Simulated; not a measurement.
# Ti2As2Te2, PBE: a self-consistent calculation at fixed positions

Program: an electronic-structure code (development build), plane waves with its own PAW datasets. The cell is strained, with displaced atoms. It was generated, and needn't be a real material.

## Input

Lengths are in Å, energies in eV and positions fractional. Keys for the starting density, mixing and convergence are left out.

```yaml
crystal:
  lattice:
    - [0.002664, 5.272538, -0.005227]
    - [3.574202, 0.001814, -0.001798]
    - [1.791653, 2.643546, -6.412811]
  atoms:
    - { symbol: Ti, position: [0.156367, 0.649095, 0.747744] }
    - { symbol: Ti, position: [0.888709, 0.421808, 0.231297] }
    - { symbol: As, position: [0.263871, 0.018713, 0.997115] }
    - { symbol: As, position: [0.742952, 0.077323, 0.99183] }
    - { symbol: Te, position: [0.331548, 0.283229, 0.404239] }
    - { symbol: Te, position: [0.672289, 0.697578, 0.586449] }
kpoints:
  mp_grid: { grid: [4, 5, 3], shift: [0.0, 0.5, 0.5] }
magnetization:
  spin_polarized: false
scf:
  occupations: { method: fermi_dirac }
  lower_state_search: "off"
hamiltonian:
  pseudopotentials: { kind: paw }
  xc: pbe
basis:
  ecutwfc: 420
```

## Result

- Free energy: -28674.6908 eV per cell, -4779.1151 eV per atom (its zero depends on the PAW datasets)
- Energy extrapolated to zero smearing: -28674.6589 eV per cell
- Valence electrons: 86
- k-points at the start of the run: 31
- Spin: not polarised

Electrons near each atom are the smooth valence density's integral over a sphere (radii in Å: Ti 1.40, As 1.40, Te 1.40). The spheres may overlap, only waves up to 11 Å⁻¹ are summed, and the values aren't ionic charges.

| Atom | Electrons |
|---|---|
| Ti 1 | 11.00 |
| Ti 2 | 10.91 |
| As 3 | 14.18 |
| As 4 | 14.11 |
| Te 5 | 14.21 |
| Te 6 | 14.24 |

Long-wave Fourier components of the smooth valence density, as its integral over the cell times exp(-iG·r), in electrons:

| h k l | d, Å | Re | Im |
|---|---|---|---|
| 0 0 1 | 6.409 | 4.70 | 0.33 |
| 1 0 1 | 4.880 | 11.2 | -1.19 |
| 1 0 0 | 4.873 | -1.07 | -1.64 |
| 0 1 1 | 3.444 | 3.48 | -4.49 |
| 0 1 0 | 3.442 | 3.02 | -3.99 |
| 1 0 2 | 3.323 | 0.98 | 0.57 |
| 1 0 -1 | 3.316 | 5.93 | 1.64 |
| 0 0 2 | 3.205 | 14.0 | -0.09 |
| 1 1 1 | 2.960 | 6.36 | 5.06 |
| 1 -1 0 | 2.957 | -0.94 | -3.79 |
| 0 1 2 | 2.743 | 40.5 | -3.57 |
| 0 1 -1 | 2.740 | 38.2 | -8.07 |
| 1 1 2 | 2.689 | -15.3 | -1.85 |
| 1 -1 1 | 2.685 | -23.0 | -1.17 |

This state isn't known to be the ground state.
